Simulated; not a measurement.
# HfCs2Cl6, PBE with spin-orbit coupling: a self-consistent calculation at fixed positions

Program: an electronic-structure code (development build), plane waves with its own PAW datasets. The cell is a known structure type with other elements put in, at an estimated volume. It was generated, and needn't be a real material.

## Input

Lengths are in Å, energies in eV and positions fractional. Keys for the starting density, mixing and convergence are left out.

```yaml
crystal:
  lattice:
    - [0.0, 5.197367, 5.197367]
    - [5.197367, 0.0, 5.197367]
    - [5.197367, 5.197367, 0.0]
  atoms:
    - { symbol: Hf, position: [0.0, 0.0, 0.0] }
    - { symbol: Cs, position: [0.25, 0.25, 0.25] }
    - { symbol: Cs, position: [0.75, 0.75, 0.75] }
    - { symbol: Cl, position: [0.765, 0.235, 0.235] }
    - { symbol: Cl, position: [0.235, 0.765, 0.235] }
    - { symbol: Cl, position: [0.235, 0.765, 0.765] }
    - { symbol: Cl, position: [0.765, 0.235, 0.765] }
    - { symbol: Cl, position: [0.235, 0.235, 0.765] }
    - { symbol: Cl, position: [0.765, 0.765, 0.235] }
kpoints:
  mp_grid: { grid: [3, 3, 3], shift: [0.0, 0.0, 0.0] }
magnetization:
  noncollinear: true
  spin_orbit: true
scf:
  occupations: { method: cold, width: 0.0154 }
hamiltonian:
  pseudopotentials: { kind: paw_fr }
  xc: pbe
basis:
  ecutwfc: 420
```

## Result

- Free energy: -33585.3022 eV per cell, -3731.7002 eV per atom (its zero depends on the PAW datasets)
- Energy extrapolated to zero smearing: -33585.3022 eV per cell
- Valence electrons: 86
- k-points at the start of the run: 4
- Spin: spinor wavefunctions, with every site's spin moment under 0.01 μB

Electrons near each atom are the smooth valence density's integral over a sphere (radii in Å: Hf 1.40, Cs 1.40, Cl 1.28). The spheres may overlap, only waves up to 11 Å⁻¹ are summed, and the values aren't ionic charges.

| Atom | Electrons |
|---|---|
| Hf 1 | 24.01 |
| Cs 2 | 6.69 |
| Cs 3 | 6.69 |
| Cl 4 | 6.26 |
| Cl 5 | 6.26 |
| Cl 6 | 6.26 |
| Cl 7 | 6.26 |
| Cl 8 | 6.26 |
| Cl 9 | 6.26 |

Long-wave Fourier components of the smooth valence density, as its integral over the cell times exp(-iG·r), in electrons:

| h k l | d, Å | Re | Im |
|---|---|---|---|
| 0 1 0 | 6.001 | 26.2 | 0.00 |
| 1 0 0 | 6.001 | 26.2 | 0.00 |
| 1 1 1 | 6.001 | 26.2 | 0.00 |
| 0 0 1 | 6.001 | 26.2 | 0.00 |
| 0 1 1 | 5.197 | 21.6 | 0.00 |
| 1 0 1 | 5.197 | 21.6 | 0.00 |
| 1 1 0 | 5.197 | 21.6 | 0.00 |
| 0 1 -1 | 3.675 | 19.1 | 0.00 |
| 1 0 -1 | 3.675 | 19.1 | 0.00 |
| 1 1 2 | 3.675 | 19.1 | 0.00 |
| 1 2 1 | 3.675 | 19.1 | 0.00 |
| 1 -1 0 | 3.675 | 19.1 | 0.00 |
| 2 1 1 | 3.675 | 19.1 | 0.00 |
| 0 2 1 | 3.134 | 17.0 | 0.00 |

This state isn't known to be the ground state.
